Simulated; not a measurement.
# Y2Cl2Mo2O8, PBE: a self-consistent calculation at fixed positions

Program: an electronic-structure code (development build), plane waves with its own PAW datasets. The cell is a slab in vacuum. It was generated, and needn't be a real material.

## Input

Lengths are in Å, energies in eV and positions fractional. Keys for the starting density, mixing and convergence are left out.

```yaml
crystal:
  lattice:
    - [6.961528, 0.0, 0.0]
    - [1.410067, 6.320668, 0.0]
    - [0.0, 0.0, 23.16384754]
  atoms:
    - { symbol: "Y", position: [0.89503, 0.233911, 0.38338686] }
    - { symbol: "Y", position: [0.201981, 0.956305, 0.52813725] }
    - { symbol: Cl, position: [0.37665, 0.24882, 0.58693152] }
    - { symbol: Cl, position: [0.898584, 0.228856, 0.58316865] }
    - { symbol: Mo, position: [0.300358, 0.422219, 0.41992515] }
    - { symbol: Mo, position: [0.812449, 0.774522, 0.48778224] }
    - { symbol: O, position: [0.544761, 0.346888, 0.40269287] }
    - { symbol: O, position: [0.551489, 0.856956, 0.50939007] }
    - { symbol: O, position: [0.83935, 0.539446, 0.44521411] }
    - { symbol: O, position: [0.258493, 0.651894, 0.46826208] }
    - { symbol: O, position: [0.952037, 0.7222, 0.55616774] }
    - { symbol: O, position: [0.204307, 0.199322, 0.45137637] }
    - { symbol: O, position: [0.301967, 0.77419, 0.61661314] }
    - { symbol: O, position: [0.900324, 0.984044, 0.45825395] }
kpoints:
  mp_grid: { grid: [3, 3, 1], shift: [0.0, 0.0, 0.0] }
magnetization:
  spin_polarized: false
scf:
  occupations: { method: fermi_dirac }
hamiltonian:
  pseudopotentials: { kind: paw }
  xc: pbe
basis:
  ecutwfc: 420
```

## Result

- Free energy: -24308.8210 eV per cell, -1736.3444 eV per atom (its zero depends on the PAW datasets)
- Energy extrapolated to zero smearing: -24308.6285 eV per cell
- Valence electrons: 112
- k-points at the start of the run: 5
- Spin: not polarised

Electrons near each atom are the smooth valence density's integral over a sphere (radii in Å: Y 1.40, Cl 1.28, Mo 1.40, O 0.95). The spheres may overlap, only waves up to 11 Å⁻¹ are summed, and the values aren't ionic charges.

| Atom | Electrons |
|---|---|
| Y 1 | 8.62 |
| Y 2 | 8.73 |
| Cl 3 | 6.00 |
| Cl 4 | 6.06 |
| Mo 5 | 13.58 |
| Mo 6 | 14.03 |
| O 7 | 5.76 |
| O 8 | 5.62 |
| O 9 | 5.70 |
| O 10 | 5.63 |
| O 11 | 5.53 |
| O 12 | 5.64 |
| O 13 | 5.21 |
| O 14 | 5.79 |

Long-wave Fourier components of the smooth valence density, as its integral over the cell times exp(-iG·r), in electrons:

| h k l | d, Å | Re | Im |
|---|---|---|---|
| 0 0 1 | 23.164 | -100 | -9.08 |
| 0 0 2 | 11.582 | 70.4 | 15.2 |
| 0 0 3 | 7.721 | -34.1 | -17.2 |
| 1 0 0 | 6.795 | 12.7 | -7.64 |
| 1 0 1 | 6.520 | -7.76 | 4.53 |
| 1 0 -1 | 6.520 | -16.1 | 7.84 |
| 0 1 0 | 6.321 | 0.05 | -0.01 |
| 0 1 1 | 6.098 | -11.9 | 5.54 |
| 0 1 -1 | 6.098 | 8.93 | -12.7 |
| 1 0 2 | 5.861 | 4.42 | -0.55 |
| 1 0 -2 | 5.861 | 15.6 | -4.23 |
| 0 0 4 | 5.791 | 4.14 | 15.7 |
| 0 1 2 | 5.548 | 20.7 | -2.89 |
| 0 1 -2 | 5.548 | -10.3 | 28.0 |

This state isn't known to be the ground state.
